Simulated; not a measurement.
# Pa4O8, PBE: a self-consistent calculation at fixed positions

Program: an electronic-structure code (development build), plane waves with its own PAW datasets. The cell is strained, with displaced atoms. It was generated, and needn't be a real material.

## Input

Lengths are in Å, energies in eV and positions fractional. Keys for the starting density, mixing and convergence are left out.

```yaml
crystal:
  lattice:
    - [0.094961, -0.139526, 5.592888]
    - [5.523997, 0.075658, 0.094961]
    - [2.885137, 5.461891, 2.704398]
  atoms:
    - { symbol: Pa, position: [0.995774, 0.007149, 0.982677] }
    - { symbol: Pa, position: [0.505303, 0.477066, 0.999664] }
    - { symbol: Pa, position: [0.765607, 0.260694, 0.486704] }
    - { symbol: Pa, position: [0.261061, 0.759883, 0.482799] }
    - { symbol: O, position: [0.120452, 0.10376, 0.243363] }
    - { symbol: O, position: [0.668366, 0.631435, 0.227395] }
    - { symbol: O, position: [0.878254, 0.337296, 0.749363] }
    - { symbol: O, position: [0.390589, 0.867734, 0.756137] }
    - { symbol: O, position: [0.336873, 0.35867, 0.750397] }
    - { symbol: O, position: [0.887203, 0.872447, 0.750594] }
    - { symbol: O, position: [0.644359, 0.129581, 0.24177] }
    - { symbol: O, position: [0.116111, 0.631408, 0.23887] }
kpoints:
  mp_grid: { grid: [4, 4, 4], shift: [0.5, 0.0, 0.0] }
magnetization:
  spin_polarized: false
scf:
  occupations: { method: fermi_dirac }
  lower_state_search: "off"
hamiltonian:
  pseudopotentials: { kind: paw }
  xc: pbe
basis:
  ecutwfc: 420
```

## Result

- Free energy: -59152.4156 eV per cell, -4929.3680 eV per atom (its zero depends on the PAW datasets)
- Energy extrapolated to zero smearing: -59152.1761 eV per cell
- Valence electrons: 100
- k-points at the start of the run: 32
- Spin: not polarised

Electrons near each atom are the smooth valence density's integral over a sphere (radii in Å: Pa 1.40, O 0.95). The spheres may overlap, only waves up to 11 Å⁻¹ are summed, and the values aren't ionic charges.

| Atom | Electrons |
|---|---|
| Pa 1 | 9.96 |
| Pa 2 | 9.72 |
| Pa 3 | 9.78 |
| Pa 4 | 9.73 |
| O 5 | 5.74 |
| O 6 | 5.74 |
| O 7 | 5.80 |
| O 8 | 5.68 |
| O 9 | 5.72 |
| O 10 | 5.72 |
| O 11 | 5.75 |
| O 12 | 5.72 |

Long-wave Fourier components of the smooth valence density, as the integral over the cell of the density times exp(-iG·r), in electrons:

| h k l | d, Å | Re | Im |
|---|---|---|---|
| 0 0 1 | 5.487 | 1.94 | -0.65 |
| 1 0 0 | 5.083 | 3.28 | 1.34 |
| 0 1 1 | 4.989 | 1.74 | 0.50 |
| 1 0 1 | 4.878 | 1.64 | 0.74 |
| 0 1 0 | 4.875 | 1.95 | -1.77 |
| 1 1 1 | 3.997 | 0.29 | 1.25 |
| 1 -1 0 | 3.859 | -0.04 | 0.06 |
| 1 1 0 | 3.255 | 21.0 | -1.03 |
| 1 -1 -1 | 3.242 | 25.3 | -2.86 |
| 1 1 2 | 3.207 | 21.4 | 2.15 |
| 1 0 -1 | 3.134 | -2.34 | 0.92 |
| 0 1 2 | 3.090 | -1.45 | 1.31 |
| 1 -1 1 | 3.077 | 16.2 | 0.93 |
| 0 1 -1 | 3.010 | -1.65 | -1.26 |

This state isn't known to be the ground state.
